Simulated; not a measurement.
# TeCe2N2, a composed functional: a self-consistent calculation at fixed positions

Program: an electronic-structure code (development build), plane waves with its own PAW datasets. The cell is a known structure type with other elements put in, at an estimated volume. It was generated, and needn't be a real material.

## Input

Lengths are in Å, energies in eV and positions fractional. Keys for the starting density, mixing and convergence are left out.

```yaml
crystal:
  lattice:
    - [0.0, 4.085558, 0.0]
    - [4.085558, 0.0, 0.0]
    - [2.042779, 2.042779, -6.479619]
  atoms:
    - { symbol: Te, position: [0.0, 0.0, 0.0] }
    - { symbol: Ce, position: [0.34138, 0.34138, 0.31724] }
    - { symbol: Ce, position: [0.65862, 0.65862, 0.68276] }
    - { symbol: "N", position: [0.25, 0.75, 0.5] }
    - { symbol: "N", position: [0.75, 0.25, 0.5] }
kpoints:
  mp_grid: { grid: [3, 3, 2], shift: [0, 0, 0] }
magnetization:
  spin_polarized: false
scf:
  occupations: { method: fermi_dirac }
hamiltonian:
  pseudopotentials: { kind: paw }
  xc:
    exchange: hjs_pbesol
    correlation: pbesol
    exx: { coeff: 0.203, omega: 0.245 }
basis:
  ecutwfc: 420
```

## Result

The hybrid ran on the mesh above. Its free energy and density were then corrected to a 5×5×3 mesh, by adding the change that a PBEsol run showed between the two meshes.

- Free energy: -20703.0081 eV per cell, -4140.6016 eV per atom (its zero depends on the PAW datasets)
- Valence electrons: 50
- k-points at the start of the run: 8
- Spin: not polarised

Electrons near each atom are the smooth valence density's integral over a sphere (radii in Å: Te 1.40, Ce 1.40, N 1.02). The spheres may overlap, only waves up to 11 Å⁻¹ are summed, and the values aren't ionic charges.

| Atom | Electrons |
|---|---|
| Te 1 | 14.15 |
| Ce 2 | 9.30 |
| Ce 3 | 9.30 |
| N 4 | 4.81 |
| N 5 | 4.81 |

Long-wave Fourier components of the smooth valence density, as its integral over the cell times exp(-iG·r), in electrons:

| h k l | d, Å | Re | Im |
|---|---|---|---|
| 0 0 1 | 6.480 | -3.18 | 0.00 |
| 0 1 0 | 3.897 | 4.57 | 0.00 |
| 0 1 1 | 3.897 | 4.57 | 0.00 |
| 1 0 0 | 3.897 | 4.57 | 0.00 |
| 1 0 1 | 3.897 | 4.57 | 0.00 |
| 0 0 2 | 3.240 | 10.8 | 0.00 |
| 0 1 2 | 2.968 | 18.0 | 0.00 |
| 0 1 -1 | 2.968 | 18.0 | 0.00 |
| 1 0 2 | 2.968 | 18.0 | 0.00 |
| 1 0 -1 | 2.968 | 18.0 | 0.00 |
| 1 1 1 | 2.889 | 10.6 | 0.00 |
| 1 -1 0 | 2.889 | 10.6 | 0.00 |
| 1 1 0 | 2.639 | 11.6 | 0.00 |
| 1 1 2 | 2.639 | 11.6 | 0.00 |

This state isn't known to be the ground state.
